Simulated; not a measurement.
# Li, PBE0: a self-consistent calculation at fixed positions

Program: an electronic-structure code (development build), plane waves with its own PAW datasets. The cell is a known structure type with other elements put in, then strained and with its atoms displaced. It was generated, and needn't be a real material.

## Input

Lengths are in Å, energies in eV and positions fractional. Keys for the starting density, mixing and convergence are left out.

```yaml
crystal:
  lattice:
    - [-1.530211, 1.3836, 1.464743]
    - [1.464442, -1.430052, 1.445426]
    - [1.583737, 1.483578, -1.511195]
  atoms:
    - { symbol: Li, position: [0.923674, 0.94233, 0.949347] }
kpoints:
  mp_grid: { grid: [6, 6, 5], shift: [0, 0, 0] }
magnetization:
  spin_polarized: false
scf:
  occupations: { method: fermi_dirac }
hamiltonian:
  pseudopotentials: { kind: paw }
  xc: pbe0
basis:
  ecutwfc: 420
```

## Result

The hybrid ran on the mesh above. Its free energy and density were then corrected to a 9×9×8 mesh, by adding the change that a PBE run showed between the two meshes.

- Free energy: -204.5069 eV per cell, -204.5069 eV per atom (its zero depends on the PAW datasets)
- Valence electrons: 3
- k-points at the start of the run: 92
- Spin: not polarised

Electrons near each atom are the smooth valence density's integral over a sphere (radii in Å: Li 1.40). The spheres may overlap, only waves up to 11 Å⁻¹ are summed, and the values aren't ionic charges.

| Atom | Electrons |
|---|---|
| Li 1 | 2.85 |

Long-wave Fourier components of the smooth valence density, as its integral over the cell times exp(-iG·r), in electrons:

| h k l | d, Å | Re | Im |
|---|---|---|---|
| 1 0 -1 | 2.150 | 1.50 | 0.24 |
| 0 0 1 | 2.124 | 1.44 | 0.47 |
| 0 1 -1 | 2.073 | 1.50 | 0.07 |
| 0 1 0 | 2.058 | 1.41 | 0.54 |
| 1 -1 0 | 2.051 | 1.49 | 0.18 |
| 1 0 0 | 2.010 | 1.32 | 0.69 |
| 1 -1 -1 | 1.522 | 1.23 | -0.25 |
| 1 1 -1 | 1.454 | 1.04 | 0.60 |
| 1 -1 1 | 1.432 | 1.08 | 0.50 |
| 1 0 -2 | 1.261 | 1.02 | -0.16 |
| 1 1 -2 | 1.230 | 0.98 | 0.20 |
| 0 1 -2 | 1.219 | 0.95 | -0.27 |
| 2 -1 -1 | 1.216 | 0.95 | 0.27 |
| 0 1 1 | 1.210 | 0.76 | 0.61 |

This state isn't known to be the ground state.
